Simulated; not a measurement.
# F6PdZn, r2SCAN: a self-consistent calculation at fixed positions

Program: an electronic-structure code (development build), plane waves with its own PAW datasets. The cell matches entry 1537400 of the Crystallography Open Database, at 1.033 times its volume per atom.

## Input

Lengths are in Å, energies in eV and positions fractional. Keys for the starting density, mixing and convergence are left out.

```yaml
crystal:
  lattice:
    - [2.501957, 4.33351, 0.0]
    - [-2.501957, 4.33351, 0.0]
    - [0.0, -2.889007, 4.613032]
  atoms:
    - { symbol: F, position: [0.244, 0.624, 0.775] }
    - { symbol: F, position: [0.907, 0.244, 0.775] }
    - { symbol: F, position: [0.624, 0.907, 0.775] }
    - { symbol: F, position: [0.756, 0.376, 0.225] }
    - { symbol: F, position: [0.093, 0.756, 0.225] }
    - { symbol: F, position: [0.376, 0.093, 0.225] }
    - { symbol: Pd, position: [0.0, 0.0, 0.0] }
    - { symbol: Zn, position: [0.5, 0.5, 0.5] }
kpoints:
  mp_grid: { grid: [4, 4, 4], shift: [0.0, 0.0, 0.5] }
magnetization:
  spin_polarized: false
scf:
  occupations: { method: fermi_dirac }
  lower_state_search: "off"
hamiltonian:
  pseudopotentials: { kind: paw }
  xc: r2scan
basis:
  ecutwfc: 500
```

## Result

- Free energy: -15167.3830 eV per cell, -1895.9229 eV per atom (its zero depends on the PAW datasets)
- Energy extrapolated to zero smearing: -15167.3830 eV per cell
- Valence electrons: 72
- k-points at the start of the run: 12
- Spin: not polarised

Electrons near each atom are the smooth valence density's integral over a sphere (radii in Å: F 0.96, Pd 1.40, Zn 1.40). The spheres may overlap, only waves up to 11 Å⁻¹ are summed, and the values aren't ionic charges.

| Atom | Electrons |
|---|---|
| F 1 | 6.75 |
| F 2 | 6.75 |
| F 3 | 6.75 |
| F 4 | 6.75 |
| F 5 | 6.75 |
| F 6 | 6.75 |
| Pd 7 | 18.55 |
| Zn 8 | 11.11 |

Long-wave Fourier components of the smooth valence density, as its integral over the cell times exp(-iG·r), in electrons:

| h k l | d, Å | Re | Im |
|---|---|---|---|
| 0 0 1 | 4.613 | 10.5 | 0.00 |
| 0 1 0 | 4.136 | 6.13 | 0.00 |
| 1 1 -1 | 4.136 | 6.13 | 0.00 |
| 1 0 0 | 4.136 | 6.13 | 0.00 |
| 1 1 0 | 3.673 | 25.1 | 0.00 |
| 0 1 -1 | 3.673 | 25.1 | 0.00 |
| 1 0 -1 | 3.673 | 25.1 | 0.00 |
| 0 1 1 | 2.704 | 15.9 | 0.00 |
| 1 1 -2 | 2.704 | 15.9 | 0.00 |
| 1 0 1 | 2.704 | 15.9 | 0.00 |
| 1 2 -1 | 2.502 | 3.11 | 0.00 |
| 1 -1 0 | 2.502 | 3.11 | 0.00 |
| 2 1 -1 | 2.502 | 3.11 | 0.00 |
| 0 1 -2 | 2.333 | 0.99 | 0.00 |

This state isn't known to be the ground state.
